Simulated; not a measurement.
# VIr3, PBE: a self-consistent calculation at fixed positions

Program: an electronic-structure code (development build), plane waves with its own PAW datasets. The cell is a known structure type with other elements put in, at an estimated volume. It was generated, and needn't be a real material.

## Input

Lengths are in Å, energies in eV and positions fractional. Keys for the starting density, mixing and convergence are left out.

```yaml
crystal:
  lattice:
    - [3.777028, 0.0, 0.0]
    - [0.0, 3.777028, 0.0]
    - [0.0, 0.0, 3.777028]
  atoms:
    - { symbol: V, position: [0.0, 0.0, 0.0] }
    - { symbol: Ir, position: [0.0, 0.5, 0.5] }
    - { symbol: Ir, position: [0.5, 0.0, 0.5] }
    - { symbol: Ir, position: [0.5, 0.5, 0.0] }
kpoints:
  mp_grid: { grid: [5, 5, 5], shift: [0.5, 0.5, 0.5] }
magnetization:
  spin_polarized: false
scf:
  occupations: { method: fermi_dirac, width: 0.0173 }
  lower_state_search: "off"
hamiltonian:
  pseudopotentials: { kind: paw }
  xc: pbe
basis:
  ecutwfc: 420
```

## Result

- Free energy: -38720.1284 eV per cell, -9680.0321 eV per atom (its zero depends on the PAW datasets)
- Energy extrapolated to zero smearing: -38720.1260 eV per cell
- Valence electrons: 64
- k-points at the start of the run: 10
- Spin: not polarised

Electrons near each atom are the smooth valence density's integral over a sphere (radii in Å: V 1.40, Ir 1.40). The spheres may overlap, only waves up to 11 Å⁻¹ are summed, and the values aren't ionic charges.

| Atom | Electrons |
|---|---|
| V 1 | 12.63 |
| Ir 2 | 16.35 |
| Ir 3 | 16.35 |
| Ir 4 | 16.35 |

Long-wave Fourier components of the smooth valence density, as its integral over the cell times exp(-iG·r), in electrons:

| h k l | d, Å | Re | Im |
|---|---|---|---|
| 0 0 1 | 3.777 | -2.34 | 0.00 |
| 0 1 0 | 3.777 | -2.34 | 0.00 |
| 1 0 0 | 3.777 | -2.34 | 0.00 |
| 0 1 1 | 2.671 | -1.18 | 0.00 |
| 0 1 -1 | 2.671 | -1.18 | 0.00 |
| 1 0 1 | 2.671 | -1.18 | 0.00 |
| 1 0 -1 | 2.671 | -1.18 | 0.00 |
| 1 1 0 | 2.671 | -1.18 | 0.00 |
| 1 -1 0 | 2.671 | -1.18 | 0.00 |
| 1 1 1 | 2.181 | 25.9 | 0.00 |
| 1 1 -1 | 2.181 | 25.9 | 0.00 |
| 1 -1 1 | 2.181 | 25.9 | 0.00 |
| 1 -1 -1 | 2.181 | 25.9 | 0.00 |
| 0 0 2 | 1.889 | 20.4 | 0.00 |

This state isn't known to be the ground state.
